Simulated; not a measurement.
# CrMnCo, PBE: a self-consistent calculation at fixed positions

Program: an electronic-structure code (development build), plane waves with its own PAW datasets. The cell is a known structure type with other elements put in, at an estimated volume. It was generated, and needn't be a real material.

## Input

Lengths are in Å, energies in eV and positions fractional. Keys for the starting density, mixing and convergence are left out.

```yaml
crystal:
  lattice:
    - [2.53716982, 0.0, 0.0]
    - [-1.26858491, 2.19725352, 0.0]
    - [0.0, 0.0, 6.21464525]
  atoms:
    - { symbol: Cr, position: [0.0, 0.0, 0.0], spin: 2.13, spin_axis: [-0.51825, 0.7679, -0.37649] }
    - { symbol: Mn, position: [0.333333333, 0.666666667, 0.333333333], spin: 3.2, spin_axis: [-0.70039, 0.04943, -0.71204] }
    - { symbol: Co, position: [0.666666667, 0.333333333, 0.666666667], spin: 2.13, spin_axis: [0.41624, -0.69923, 0.58122] }
kpoints:
  mp_grid: { grid: [8, 8, 3], shift: [0.0, 0.0, 0.5] }
magnetization:
  noncollinear: true
  spin_orbit: false
scf:
  occupations: { method: fermi_dirac }
hamiltonian:
  pseudopotentials: { kind: paw }
  xc: pbe
basis:
  ecutwfc: 420
```

## Result

The moments were held by a constraint that the input above leaves out: spin_locking {"lock_directions": true}.

- Free energy: -12402.2417 eV per cell, -4134.0806 eV per atom (its zero depends on the PAW datasets)
- Energy extrapolated to zero smearing: -12402.1570 eV per cell
- Valence electrons: 46
- k-points at the start of the run: 45
- Spin: spinor wavefunctions
- Total spin moment of the cell: about (-0.5, -0.5, -0.4) μB

Electrons near each atom are the smooth valence density's integral over a sphere (radii in Å: Cr 1.40, Mn 1.40, Co 1.39). The spheres may overlap, only waves up to 11 Å⁻¹ are summed, and the values aren't ionic charges. The spin moments are the program's own, under a smooth weight round each atom that overlaps its neighbours', so an atom can show some of a neighbour's spin and they needn't add up to the total.

| Atom | Electrons | Spin moment (x, y, z), μB |
|---|---|---|
| Cr 1 | 13.89 | 0.00, 0.00, 0.00 |
| Mn 2 | 14.98 | -0.71, 0.04, -0.72 |
| Co 3 | 16.96 | 0.27, -0.49, 0.39 |

Long-wave Fourier components of the smooth valence density, as its integral over the cell times exp(-iG·r), in electrons:

| h k l | d, Å | Re | Im |
|---|---|---|---|
| 0 0 1 | 6.215 | -2.07 | 1.80 |
| 0 0 2 | 3.107 | -2.13 | -1.90 |
| 0 1 0 | 2.197 | -2.01 | -1.85 |
| 1 0 0 | 2.197 | -2.01 | 1.85 |
| 1 -1 0 | 2.197 | -2.01 | -1.85 |
| 0 1 1 | 2.072 | 24.3 | 0.00 |
| 0 1 -1 | 2.072 | -1.98 | 1.84 |
| 1 0 1 | 2.072 | -1.98 | -1.84 |
| 1 0 -1 | 2.072 | 24.3 | 0.00 |
| 1 -1 1 | 2.072 | 24.3 | 0.00 |
| 1 -1 -1 | 2.072 | -1.98 | 1.84 |
| 0 0 3 | 2.071 | 24.3 | 0.00 |
| 0 1 2 | 1.794 | -1.82 | 1.75 |
| 0 1 -2 | 1.794 | 20.9 | 0.00 |
